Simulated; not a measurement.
# Bi2IDyH4, a composed functional: a self-consistent calculation at fixed positions

Program: an electronic-structure code (development build), plane waves with its own PAW datasets. The cell is a known structure type with other elements put in, at an estimated volume. It was generated, and needn't be a real material.

## Input

Lengths are in Å, energies in eV and positions fractional. Keys for the starting density, mixing and convergence are left out.

```yaml
crystal:
  lattice:
    - [3.837788, 0.0, 0.0]
    - [0.0, 3.837788, 0.0]
    - [0.0, 0.0, 9.395256]
  atoms:
    - { symbol: Bi, position: [0.5, 0.5, 0.7409] }
    - { symbol: Bi, position: [0.5, 0.5, 0.2591] }
    - { symbol: I, position: [0.0, 0.0, 0.5] }
    - { symbol: Dy, position: [0.0, 0.0, 0.0] }
    - { symbol: H, position: [0.5, 0.0, 0.857] }
    - { symbol: H, position: [0.0, 0.5, 0.857] }
    - { symbol: H, position: [0.5, 0.0, 0.143] }
    - { symbol: H, position: [0.0, 0.5, 0.143] }
kpoints:
  mp_grid: { grid: [5, 5, 2], shift: [0.0, 0.0, 0.5] }
magnetization:
  spin_polarized: false
scf:
  occupations: { method: fermi_dirac }
  lower_state_search: "off"
hamiltonian:
  pseudopotentials: { kind: paw }
  xc:
    exchange: { pbe: { weight: 1.0, kappa: 0.945, mu: 0.1153 } }
    correlation: { pbe: { weight: 1.0, beta: 0.0621 } }
basis:
  ecutwfc: 420
```

## Result

- Free energy: -42382.6936 eV per cell, -5297.8367 eV per atom (its zero depends on the PAW datasets)
- Energy extrapolated to zero smearing: -42382.3046 eV per cell
- Valence electrons: 71
- k-points at the start of the run: 6
- Spin: not polarised

Electrons near each atom are the smooth valence density's integral over a sphere (radii in Å: Bi 1.40, I 1.40, Dy 1.40, H 0.66). The spheres may overlap, only waves up to 11 Å⁻¹ are summed, and the values aren't ionic charges.

| Atom | Electrons |
|---|---|
| Bi 1 | 12.74 |
| Bi 2 | 12.74 |
| I 3 | 15.07 |
| Dy 4 | 17.91 |
| H 5 | 0.62 |
| H 6 | 0.62 |
| H 7 | 0.62 |
| H 8 | 0.62 |

Long-wave Fourier components of the smooth valence density, as its integral over the cell times exp(-iG·r), in electrons:

| h k l | d, Å | Re | Im |
|---|---|---|---|
| 0 0 1 | 9.395 | 3.65 | 0.00 |
| 0 0 2 | 4.698 | 6.77 | 0.00 |
| 0 1 0 | 3.838 | 7.15 | 0.00 |
| 1 0 0 | 3.838 | 7.15 | 0.00 |
| 0 1 1 | 3.553 | 3.59 | 0.00 |
| 0 1 -1 | 3.553 | 3.59 | 0.00 |
| 1 0 1 | 3.553 | 3.59 | 0.00 |
| 1 0 -1 | 3.553 | 3.59 | 0.00 |
| 0 0 3 | 3.132 | 2.94 | 0.00 |
| 0 1 2 | 2.972 | 38.1 | 0.00 |
| 0 1 -2 | 2.972 | 38.1 | 0.00 |
| 1 0 2 | 2.972 | 38.1 | 0.00 |
| 1 0 -2 | 2.972 | 38.1 | 0.00 |
| 1 1 0 | 2.714 | 32.5 | 0.00 |

This state isn't known to be the ground state.
